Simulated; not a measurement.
# Cs2Pt4Br6, PBE: a self-consistent calculation at fixed positions

Program: an electronic-structure code (development build), plane waves with its own PAW datasets. The cell is a known structure type with other elements put in, then strained and with its atoms displaced. It was generated, and needn't be a real material.

## Input

Lengths are in Å, energies in eV and positions fractional. Keys for the starting density, mixing and convergence are left out.

```yaml
crystal:
  lattice:
    - [4.78416, 6.172098, 0.05131]
    - [4.808112, -6.191246, 0.034505]
    - [-0.050537, -0.007911, -5.776903]
  atoms:
    - { symbol: Cs, position: [0.663592, 0.314687, 0.707584] }
    - { symbol: Cs, position: [0.299948, 0.637778, 0.245719] }
    - { symbol: Pt, position: [0.874945, 0.844528, 0.994219] }
    - { symbol: Pt, position: [0.152333, 0.120923, 0.474008] }
    - { symbol: Pt, position: [0.154006, 0.169548, 0.99369] }
    - { symbol: Pt, position: [0.841674, 0.857767, 0.484723] }
    - { symbol: Br, position: [0.126123, 0.884398, 0.7683] }
    - { symbol: Br, position: [0.856075, 0.086777, 0.239419] }
    - { symbol: Br, position: [0.584228, 0.789995, 0.754038] }
    - { symbol: Br, position: [0.421076, 0.177659, 0.246134] }
    - { symbol: Br, position: [0.825088, 0.601341, 0.244484] }
    - { symbol: Br, position: [0.18755, 0.408822, 0.756699] }
kpoints:
  mp_grid: { grid: [3, 3, 3], shift: [0.5, 0.5, 0.5] }
magnetization:
  spin_polarized: false
scf:
  occupations: { method: fermi_dirac }
  lower_state_search: "off"
hamiltonian:
  pseudopotentials: { kind: paw }
  xc: pbe
basis:
  ecutwfc: 420
```

## Result

- Free energy: -78132.7387 eV per cell, -6511.0616 eV per atom (its zero depends on the PAW datasets)
- Energy extrapolated to zero smearing: -78132.5362 eV per cell
- Valence electrons: 132
- k-points at the start of the run: 14
- Spin: not polarised

Electrons near each atom are the smooth valence density's integral over a sphere (radii in Å: Cs 1.40, Pt 1.40, Br 1.40). The spheres may overlap, only waves up to 11 Å⁻¹ are summed, and the values aren't ionic charges.

| Atom | Electrons |
|---|---|
| Cs 1 | 6.69 |
| Cs 2 | 6.69 |
| Pt 3 | 17.28 |
| Pt 4 | 17.01 |
| Pt 5 | 17.14 |
| Pt 6 | 17.21 |
| Br 7 | 6.40 |
| Br 8 | 6.48 |
| Br 9 | 6.18 |
| Br 10 | 6.24 |
| Br 11 | 6.35 |
| Br 12 | 6.31 |

Long-wave Fourier components of the smooth valence density, as its integral over the cell times exp(-iG·r), in electrons:

| h k l | d, Å | Re | Im |
|---|---|---|---|
| 0 1 0 | 7.593 | 35.8 | 1.20 |
| 1 0 0 | 7.564 | 35.9 | -1.93 |
| 1 -1 0 | 6.182 | 59.9 | -2.92 |
| 0 0 1 | 5.776 | 0.42 | -3.06 |
| 1 1 0 | 4.795 | -11.9 | 4.92 |
| 1 0 -1 | 4.626 | 2.76 | -1.28 |
| 0 1 -1 | 4.625 | -2.68 | 1.76 |
| 0 1 1 | 4.570 | -4.07 | -2.60 |
| 1 0 1 | 4.556 | 4.34 | -5.90 |
| 1 -1 -1 | 4.226 | 2.25 | 2.84 |
| 1 -1 1 | 4.215 | -0.09 | -0.84 |
| 0 2 0 | 3.796 | -18.3 | -1.32 |
| 1 -2 0 | 3.792 | 36.8 | -5.28 |
| 2 0 0 | 3.782 | -21.6 | -0.76 |

This state isn't known to be the ground state.
